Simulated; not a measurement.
# MnO, HSE06: a self-consistent calculation at fixed positions

Program: an electronic-structure code (development build), plane waves with its own PAW datasets. The cell is strained, with displaced atoms. It was generated, and needn't be a real material.

## Input

Lengths are in Å, energies in eV and positions fractional. Keys for the starting density, mixing and convergence are left out.

```yaml
crystal:
  lattice:
    - [0.013636, 2.234881, 2.186087]
    - [2.246436, 0.027639, 2.172083]
    - [2.280464, 2.254905, -0.006389]
  atoms:
    - { symbol: Mn, position: [0.042918, 0.010954, 0.924302], spin: 4.5 }
    - { symbol: O, position: [0.449905, 0.551837, 0.514037] }
kpoints:
  mp_grid: { grid: [7, 7, 7], shift: [0, 0, 0] }
magnetization:
  spin_polarized: true
scf:
  occupations: { method: gaussian, width: 0.0713 }
hamiltonian:
  pseudopotentials: { kind: paw }
  xc: hse06
basis:
  ecutwfc: 420
```

## Result

- Free energy: -4466.2463 eV per cell, -2233.1232 eV per atom (its zero depends on the PAW datasets)
- Energy extrapolated to zero smearing: -4466.2463 eV per cell
- Valence electrons: 21
- k-points at the start of the run: 172
- Spin: collinear
- Total spin moment of the cell: about 5.0 μB

Electrons near each atom are the smooth valence density's integral over a sphere (radii in Å: Mn 1.40, O 0.95). The spheres may overlap, only waves up to 11 Å⁻¹ are summed, and the values aren't ionic charges. The spin moments are the program's own, from other spheres that don't overlap.

| Atom | Electrons | Spin moment, μB |
|---|---|---|
| Mn 1 | 14.32 | 4.02 |
| O 2 | 5.75 | 0.22 |

Long-wave Fourier components of the smooth valence density, as its integral over the cell times exp(-iG·r), in electrons:

| h k l | d, Å | Re | Im |
|---|---|---|---|
| 0 0 1 | 2.589 | 4.33 | 4.69 |
| 1 1 1 | 2.579 | 5.28 | 1.69 |
| 1 0 0 | 2.559 | 5.20 | -3.76 |
| 0 1 0 | 2.538 | 5.50 | 0.64 |
| 0 1 1 | 2.256 | 11.1 | 1.94 |
| 1 0 1 | 2.231 | 11.7 | 2.51 |
| 1 1 0 | 2.182 | 11.2 | -2.79 |
| 1 1 2 | 1.603 | 6.82 | 3.00 |
| 1 0 -1 | 1.576 | 6.03 | -3.11 |
| 1 -1 0 | 1.570 | 7.15 | 0.03 |
| 2 1 1 | 1.563 | 7.51 | -0.33 |
| 1 2 1 | 1.561 | 7.40 | -0.41 |
| 0 1 -1 | 1.557 | 6.69 | -3.37 |
| 0 1 2 | 1.366 | 1.69 | 4.18 |

This state isn't known to be the ground state.
